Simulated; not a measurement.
# O2Bi2F2Sr2, BLYP: a self-consistent calculation at fixed positions

Program: an electronic-structure code (development build), plane waves with its own PAW datasets. The cell is a known structure type with other elements put in, then strained and with its atoms displaced. It was generated, and needn't be a real material.

## Input

Lengths are in Å, energies in eV and positions fractional. Keys for the starting density, mixing and convergence are left out.

```yaml
crystal:
  lattice:
    - [2.755977, 2.65811, 0.019891]
    - [2.837846, -2.73998, -0.006939]
    - [-0.032839, -0.068025, -14.227286]
  atoms:
    - { symbol: O, position: [0.307007, 0.238321, 0.989993] }
    - { symbol: O, position: [0.713048, 0.790532, 0.014978] }
    - { symbol: Bi, position: [0.227747, 0.809741, 0.907986] }
    - { symbol: Bi, position: [0.715863, 0.253895, 0.096213] }
    - { symbol: F, position: [0.315331, 0.218929, 0.49273] }
    - { symbol: F, position: [0.771217, 0.747998, 0.484337] }
    - { symbol: Sr, position: [0.238274, 0.765599, 0.601475] }
    - { symbol: Sr, position: [0.677441, 0.262999, 0.376676] }
kpoints:
  mp_grid: { grid: [5, 5, 2], shift: [0.0, 0.0, 0.0] }
magnetization:
  spin_polarized: false
scf:
  occupations: { method: gaussian, width: 0.0696 }
  lower_state_search: "off"
hamiltonian:
  pseudopotentials: { kind: paw }
  xc: blyp
basis:
  ecutwfc: 420
```

## Result

- Free energy: -34726.4115 eV per cell, -4340.8014 eV per atom (its zero depends on the PAW datasets)
- Energy extrapolated to zero smearing: -34726.4095 eV per cell
- Valence electrons: 76
- k-points at the start of the run: 26
- Spin: not polarised

Electrons near each atom are the smooth valence density's integral over a sphere (radii in Å: O 0.95, Bi 1.40, F 0.96, Sr 1.40). The spheres may overlap, only waves up to 11 Å⁻¹ are summed, and the values aren't ionic charges.

| Atom | Electrons |
|---|---|
| O 1 | 5.69 |
| O 2 | 5.63 |
| Bi 3 | 12.71 |
| Bi 4 | 12.74 |
| F 5 | 6.75 |
| F 6 | 6.72 |
| Sr 7 | 8.00 |
| Sr 8 | 8.07 |

Long-wave Fourier components of the smooth valence density, as its integral over the cell times exp(-iG·r), in electrons:

| h k l | d, Å | Re | Im |
|---|---|---|---|
| 0 0 1 | 14.227 | 7.61 | -2.49 |
| 0 0 2 | 7.113 | 37.0 | 1.67 |
| 0 0 3 | 4.742 | 0.25 | -1.62 |
| 0 1 0 | 3.942 | 6.27 | -0.76 |
| 1 0 0 | 3.826 | -7.45 | -0.03 |
| 0 1 1 | 3.803 | -13.7 | 1.44 |
| 0 1 -1 | 3.795 | 19.9 | -3.76 |
| 1 0 -1 | 3.705 | -18.6 | -3.48 |
| 1 0 1 | 3.686 | 17.9 | 4.24 |
| 0 0 4 | 3.557 | -2.34 | 0.70 |
| 0 1 2 | 3.454 | -0.89 | 3.68 |
| 0 1 -2 | 3.443 | 8.72 | -0.69 |
| 1 0 -2 | 3.384 | -11.4 | -1.51 |
| 1 0 2 | 3.355 | 2.66 | -1.31 |

This state isn't known to be the ground state.
